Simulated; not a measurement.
# Sb6Zn8La2, LDA: a self-consistent calculation at fixed positions

Program: an electronic-structure code (development build), plane waves with its own PAW datasets. The cell is a known structure type with other elements put in, at an estimated volume, with no exact symmetry. It was generated, and needn't be a real material.

## Input

Lengths are in Å, energies in eV and positions fractional. Keys for the starting density, mixing and convergence are left out.

```yaml
crystal:
  lattice:
    - [4.44786712, 0.09934774, -0.02012937]
    - [2.30996585, 3.88086504, -0.00758149]
    - [-0.10625785, 0.01513818, 23.68763683]
  atoms:
    - { symbol: Sb, position: [0.666777, 0.695156, 0.748023] }
    - { symbol: Sb, position: [0.340638, 0.366012, 0.25843] }
    - { symbol: Sb, position: [0.676277, 0.638797, 0.087199] }
    - { symbol: Sb, position: [0.367571, 0.312384, 0.588555] }
    - { symbol: Sb, position: [0.667024, 0.681587, 0.415585] }
    - { symbol: Sb, position: [0.328059, 0.324941, 0.914115] }
    - { symbol: Zn, position: [0.673885, 0.684561, 0.612072] }
    - { symbol: Zn, position: [0.342671, 0.3385, 0.10578] }
    - { symbol: Zn, position: [0.665385, 0.690502, 0.883072] }
    - { symbol: Zn, position: [0.345598, 0.363289, 0.391378] }
    - { symbol: Zn, position: [0.687009, 0.672802, 0.199675] }
    - { symbol: Zn, position: [0.303548, 0.332541, 0.687581] }
    - { symbol: Zn, position: [0.665188, 0.652402, 0.303147] }
    - { symbol: Zn, position: [0.376938, 0.341239, 0.802849] }
    - { symbol: La, position: [0.994054, 0.03177, 0.996432] }
    - { symbol: La, position: [0.019663, 0.004273, 0.497185] }
kpoints:
  mp_grid: { grid: [5, 5, 1], shift: [0.0, 0.5, 0.5] }
magnetization:
  spin_polarized: false
scf:
  occupations: { method: fermi_dirac }
  lower_state_search: "off"
hamiltonian:
  pseudopotentials: { kind: paw }
  xc: lda
basis:
  ecutwfc: 420
```

## Result

- Free energy: -76138.7387 eV per cell, -4758.6712 eV per atom (its zero depends on the PAW datasets)
- Energy extrapolated to zero smearing: -76138.6266 eV per cell
- Valence electrons: 208
- k-points at the start of the run: 13
- Spin: not polarised

Electrons near each atom are the smooth valence density's integral over a sphere (radii in Å: Sb 1.40, Zn 1.40, La 1.40). The spheres may overlap, only waves up to 11 Å⁻¹ are summed, and the values aren't ionic charges.

| Atom | Electrons |
|---|---|
| Sb 1 | 13.10 |
| Sb 2 | 13.13 |
| Sb 3 | 13.33 |
| Sb 4 | 13.39 |
| Sb 5 | 13.35 |
| Sb 6 | 13.34 |
| Zn 7 | 11.29 |
| Zn 8 | 11.27 |
| Zn 9 | 11.24 |
| Zn 10 | 11.26 |
| Zn 11 | 11.15 |
| Zn 12 | 11.31 |
| Zn 13 | 11.31 |
| Zn 14 | 11.15 |
| La 15 | 8.26 |
| La 16 | 8.24 |

Long-wave Fourier components of the smooth valence density, as its integral over the cell times exp(-iG·r), in electrons:

| h k l | d, Å | Re | Im |
|---|---|---|---|
| 0 0 1 | 23.687 | -1.95 | 0.83 |
| 0 0 2 | 11.843 | -9.38 | 0.99 |
| 0 0 3 | 7.896 | 3.61 | 0.54 |
| 0 0 4 | 5.922 | -19.2 | -1.60 |
| 0 0 5 | 4.737 | -2.63 | -8.43 |
| 0 0 6 | 3.948 | -53.7 | 6.48 |
| 1 1 0 | 3.921 | -56.2 | 3.72 |
| 1 1 -1 | 3.873 | 11.1 | 4.64 |
| 1 1 1 | 3.864 | -9.66 | -7.59 |
| 0 1 0 | 3.828 | -57.6 | 1.51 |
| 0 1 1 | 3.780 | 9.96 | 4.91 |
| 0 1 -1 | 3.778 | -11.3 | -9.07 |
| 1 0 0 | 3.771 | -59.6 | 3.42 |
| 1 1 -2 | 3.730 | 22.7 | -5.11 |

This state isn't known to be the ground state.
